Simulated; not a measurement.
# Hf2O4, revPBE: a self-consistent calculation at fixed positions

Program: an electronic-structure code (development build), plane waves with its own PAW datasets. The cell is strained, with displaced atoms. It was generated, and needn't be a real material.

## Input

Lengths are in Å, energies in eV and positions fractional. Keys for the starting density, mixing and convergence are left out.

```yaml
crystal:
  lattice:
    - [-2.54973, 5.145397, 2.581046]
    - [2.558763, 0.0109, 2.568278]
    - [2.56036, 2.573362, 0.009303]
  atoms:
    - { symbol: Hf, position: [0.98613, 0.981761, 0.008521] }
    - { symbol: Hf, position: [0.54788, 0.528388, 0.972622] }
    - { symbol: O, position: [0.116724, 0.354428, 0.205323] }
    - { symbol: O, position: [0.634021, 0.885754, 0.206574] }
    - { symbol: O, position: [0.379556, 0.164906, 0.705256] }
    - { symbol: O, position: [0.9069, 0.621185, 0.691849] }
kpoints:
  mp_grid: { grid: [3, 6, 6], shift: [0.5, 0.0, 0.5] }
magnetization:
  spin_polarized: false
scf:
  occupations: { method: fermi_dirac }
  lower_state_search: "off"
hamiltonian:
  pseudopotentials: { kind: paw }
  xc: revpbe
basis:
  ecutwfc: 420
```

## Result

- Free energy: -33743.8633 eV per cell, -5623.9772 eV per atom (its zero depends on the PAW datasets)
- Energy extrapolated to zero smearing: -33743.8633 eV per cell
- Valence electrons: 76
- k-points at the start of the run: 54
- Spin: not polarised

Electrons near each atom are the smooth valence density's integral over a sphere (radii in Å: Hf 1.40, O 0.95). The spheres may overlap, only waves up to 11 Å⁻¹ are summed, and the values aren't ionic charges.

| Atom | Electrons |
|---|---|
| Hf 1 | 24.29 |
| Hf 2 | 24.08 |
| O 3 | 5.76 |
| O 4 | 5.88 |
| O 5 | 5.71 |
| O 6 | 5.88 |

Long-wave Fourier components of the smooth valence density, as its integral over the cell times exp(-iG·r), in electrons:

| h k l | d, Å | Re | Im |
|---|---|---|---|
| 1 0 0 | 5.928 | 2.03 | 8.30 |
| 1 0 1 | 3.095 | 0.85 | 2.93 |
| 0 1 1 | 3.091 | 0.92 | -0.55 |
| 0 1 0 | 3.090 | -0.17 | 3.72 |
| 1 1 1 | 2.971 | 31.6 | -3.06 |
| 2 0 0 | 2.964 | 33.2 | -7.03 |
| 0 0 1 | 2.957 | 33.7 | 1.91 |
| 1 -1 0 | 2.954 | 34.5 | -2.35 |
| 2 0 1 | 2.570 | 13.7 | -7.60 |
| 1 1 0 | 2.567 | 13.0 | -2.45 |
| 1 -1 -1 | 2.557 | 15.1 | 0.93 |
| 2 1 1 | 2.365 | 0.87 | 12.5 |
| 1 0 -1 | 2.349 | 0.44 | 8.68 |
| 2 -1 0 | 2.348 | -0.54 | 5.54 |

This state isn't known to be the ground state.
